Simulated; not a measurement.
# LaSi2Co2, PBE with spin-orbit coupling: a self-consistent calculation at fixed positions

Program: an electronic-structure code (development build), plane waves with its own PAW datasets. The cell is strained, with displaced atoms. It was generated, and needn't be a real material.

## Input

Lengths are in Å, energies in eV and positions fractional. Keys for the starting density, mixing and convergence are left out.

```yaml
crystal:
  lattice:
    - [-0.005518, 3.946592, -0.016771]
    - [3.984024, -0.005518, 0.020744]
    - [1.963233, 1.991574, -4.986554]
  atoms:
    - { symbol: La, position: [0.016639, 0.017718, 0.989464] }
    - { symbol: Si, position: [0.398975, 0.396049, 0.217794] }
    - { symbol: Si, position: [0.607554, 0.62198, 0.75867] }
    - { symbol: Co, position: [0.726338, 0.251991, 0.481178], spin: 3, spin_axis: [-0.0014, 0.99999, -0.00425] }
    - { symbol: Co, position: [0.228659, 0.722624, 0.516116], spin: 3, spin_axis: [-0.0014, 0.99999, -0.00425] }
kpoints:
  mp_grid: { grid: [5, 5, 4], shift: [0.0, 0.5, 0.5] }
magnetization:
  noncollinear: true
  spin_orbit: true
scf:
  occupations: { method: fermi_dirac }
hamiltonian:
  pseudopotentials: { kind: paw_fr }
  xc: pbe
basis:
  ecutwfc: 420
```

## Result

The moments were held by a constraint that the input above leaves out: spin_locking {"lock_directions": true}.

- Free energy: -17782.7126 eV per cell, -3556.5425 eV per atom (its zero depends on the PAW datasets)
- Energy extrapolated to zero smearing: -17782.6524 eV per cell
- Valence electrons: 53
- k-points at the start of the run: 100
- Spin: spinor wavefunctions, with every site's spin moment under 0.01 μB

Electrons near each atom are the smooth valence density's integral over a sphere (radii in Å: La 1.40, Si 1.40, Co 1.39). The spheres may overlap, only waves up to 11 Å⁻¹ are summed, and the values aren't ionic charges.

| Atom | Electrons |
|---|---|
| La 1 | 8.39 |
| Si 2 | 3.77 |
| Si 3 | 3.84 |
| Co 4 | 16.81 |
| Co 5 | 16.82 |

Long-wave Fourier components of the smooth valence density, as its integral over the cell times exp(-iG·r), in electrons:

| h k l | d, Å | Re | Im |
|---|---|---|---|
| 0 0 1 | 4.988 | -22.0 | 0.29 |
| 0 1 0 | 3.713 | 0.24 | -0.67 |
| 0 1 1 | 3.687 | 2.39 | -0.34 |
| 1 0 1 | 3.680 | 6.24 | 0.14 |
| 1 0 0 | 3.659 | 2.47 | -0.54 |
| 1 -1 0 | 2.808 | -18.9 | -1.41 |
| 1 1 1 | 2.800 | -18.4 | -6.09 |
| 0 1 -1 | 2.566 | 8.20 | -0.28 |
| 1 0 2 | 2.554 | -1.50 | -0.67 |
| 0 1 2 | 2.540 | 6.45 | 0.39 |
| 1 0 -1 | 2.533 | 1.03 | -0.87 |
| 0 0 2 | 2.494 | 23.6 | 0.56 |
| 1 -1 1 | 2.461 | 24.5 | 1.74 |
| 1 1 0 | 2.443 | 24.4 | 4.33 |
